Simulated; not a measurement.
# La4Sn2Zn10, a composed functional: a self-consistent calculation at fixed positions

Program: an electronic-structure code (development build), plane waves with its own PAW datasets. The cell is a known structure type with other elements put in, at an estimated volume, with no exact symmetry. It was generated, and needn't be a real material.

## Input

Lengths are in Å, energies in eV and positions fractional. Keys for the starting density, mixing and convergence are left out.

```yaml
crystal:
  lattice:
    - [4.46333426, 0.05331582, 0.08948592]
    - [2.13320756, -8.03334388, 0.24779538]
    - [-0.1808515, 0.22221206, -9.15366427]
  atoms:
    - { symbol: La, position: [0.788911, 0.409158, 0.745005] }
    - { symbol: La, position: [0.174744, 0.594027, 0.245021] }
    - { symbol: La, position: [0.000489, 0.993089, 0.998406] }
    - { symbol: La, position: [0.999638, 0.988179, 0.498739] }
    - { symbol: Sn, position: [0.441807, 0.11798, 0.749479] }
    - { symbol: Sn, position: [0.563831, 0.895743, 0.26054] }
    - { symbol: Zn, position: [0.195665, 0.640259, 0.880435] }
    - { symbol: Zn, position: [0.803131, 0.376234, 0.389462] }
    - { symbol: Zn, position: [0.81686, 0.378256, 0.107576] }
    - { symbol: Zn, position: [0.182748, 0.626195, 0.60616] }
    - { symbol: Zn, position: [0.329945, 0.315878, 0.986479] }
    - { symbol: Zn, position: [0.65361, 0.687477, 0.490556] }
    - { symbol: Zn, position: [0.652759, 0.680698, 0.010002] }
    - { symbol: Zn, position: [0.355189, 0.309407, 0.507391] }
    - { symbol: Zn, position: [0.616919, 0.788842, 0.754458] }
    - { symbol: Zn, position: [0.408409, 0.198163, 0.252913] }
kpoints:
  mp_grid: { grid: [4, 3, 2], shift: [0.5, 0.5, 0.0] }
magnetization:
  spin_polarized: false
scf:
  occupations: { method: fermi_dirac }
  lower_state_search: "off"
hamiltonian:
  pseudopotentials: { kind: paw }
  xc: { exchange: slater, correlation: lyp }
basis:
  ecutwfc: 420
```

## Result

- Free energy: -67801.1730 eV per cell, -4237.5733 eV per atom (its zero depends on the PAW datasets)
- Energy extrapolated to zero smearing: -67801.0343 eV per cell
- Valence electrons: 192
- k-points at the start of the run: 12
- Spin: not polarised

Electrons near each atom are the smooth valence density's integral over a sphere (radii in Å: La 1.40, Sn 1.40, Zn 1.40). The spheres may overlap, only waves up to 11 Å⁻¹ are summed, and the values aren't ionic charges.

| Atom | Electrons |
|---|---|
| La 1 | 8.30 |
| La 2 | 8.28 |
| La 3 | 8.16 |
| La 4 | 8.22 |
| Sn 5 | 12.48 |
| Sn 6 | 12.53 |
| Zn 7 | 11.45 |
| Zn 8 | 11.40 |
| Zn 9 | 11.45 |
| Zn 10 | 11.43 |
| Zn 11 | 11.42 |
| Zn 12 | 11.49 |
| Zn 13 | 11.46 |
| Zn 14 | 11.47 |
| Zn 15 | 11.36 |
| Zn 16 | 11.39 |

Long-wave Fourier components of the smooth valence density, as its integral over the cell times exp(-iG·r), in electrons:

| h k l | d, Å | Re | Im |
|---|---|---|---|
| 0 0 1 | 9.139 | -1.34 | 0.55 |
| 0 1 0 | 8.051 | -20.2 | 1.50 |
| 0 1 -1 | 6.197 | 13.0 | 1.26 |
| 0 1 1 | 5.896 | -14.5 | -1.06 |
| 0 0 2 | 4.570 | 5.38 | 2.73 |
| 1 0 0 | 4.326 | -25.3 | 1.93 |
| 1 1 0 | 4.270 | -25.5 | 1.81 |
| 0 1 -2 | 4.063 | -17.8 | -1.91 |
| 0 2 0 | 4.025 | -24.3 | -0.70 |
| 1 0 -1 | 3.950 | -8.12 | -0.76 |
| 1 1 -1 | 3.948 | 8.17 | -4.14 |
| 0 1 2 | 3.891 | -20.0 | 2.73 |
| 1 0 1 | 3.872 | 11.7 | -1.34 |
| 1 1 1 | 3.793 | -7.84 | -0.43 |

This state isn't known to be the ground state.
